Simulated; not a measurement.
# Pt3Rh, r2SCAN: a self-consistent calculation at fixed positions

Program: an electronic-structure code (development build), plane waves with its own PAW datasets. The cell is a crystal's, with a point defect. It was generated, and needn't be a real material.

## Input

Lengths are in Å, energies in eV and positions fractional. Keys for the starting density, mixing and convergence are left out.

```yaml
crystal:
  lattice:
    - [3.83889, -0.030326, 0.021089]
    - [-0.030326, 3.777306, 0.008426]
    - [0.021089, 0.008426, 3.707422]
  atoms:
    - { symbol: Pt, position: [0.04673, 0.554565, 0.521515] }
    - { symbol: Pt, position: [0.507924, 0.939521, 0.479178] }
    - { symbol: Rh, position: [0.498903, 0.476285, 0.035565] }
    - { symbol: Pt, position: [0.969322, 0.050898, 0.979841] }
kpoints:
  mp_grid: { grid: [5, 5, 5], shift: [0.5, 0.0, 0.0] }
magnetization:
  spin_polarized: false
scf:
  occupations: { method: fermi_dirac }
  lower_state_search: "off"
hamiltonian:
  pseudopotentials: { kind: paw }
  xc: r2scan
basis:
  ecutwfc: 500
```

## Result

- Free energy: -44023.0344 eV per cell, -11005.7586 eV per atom (its zero depends on the PAW datasets)
- Energy extrapolated to zero smearing: -44022.9411 eV per cell
- Valence electrons: 71
- k-points at the start of the run: 63
- Spin: not polarised

Electrons near each atom are the smooth valence density's integral over a sphere (radii in Å: Pt 1.40, Rh 1.40). The spheres may overlap, only waves up to 11 Å⁻¹ are summed, and the values aren't ionic charges.

| Atom | Electrons |
|---|---|
| Pt 1 | 17.66 |
| Pt 2 | 17.68 |
| Rh 3 | 16.83 |
| Pt 4 | 17.49 |

Long-wave Fourier components of the smooth valence density, as its integral over the cell times exp(-iG·r), in electrons:

| h k l | d, Å | Re | Im |
|---|---|---|---|
| 1 0 0 | 3.838 | -0.39 | -0.72 |
| 0 1 0 | 3.777 | -0.31 | 3.21 |
| 0 0 1 | 3.707 | -0.53 | -1.09 |
| 1 -1 0 | 2.714 | -0.48 | 7.06 |
| 1 0 1 | 2.682 | 0.61 | 9.96 |
| 1 1 0 | 2.671 | 2.20 | 2.88 |
| 0 1 1 | 2.652 | 0.01 | -10.2 |
| 1 0 -1 | 2.652 | 0.22 | -1.76 |
| 0 1 -1 | 2.640 | -0.17 | -11.9 |
| 1 -1 1 | 2.195 | 27.5 | -1.11 |
| 1 -1 -1 | 2.185 | 27.9 | 0.83 |
| 1 1 1 | 2.179 | 26.7 | -2.36 |
| 1 1 -1 | 2.156 | 27.3 | -1.10 |
| 2 0 0 | 1.919 | 22.6 | -1.57 |

This state isn't known to be the ground state.
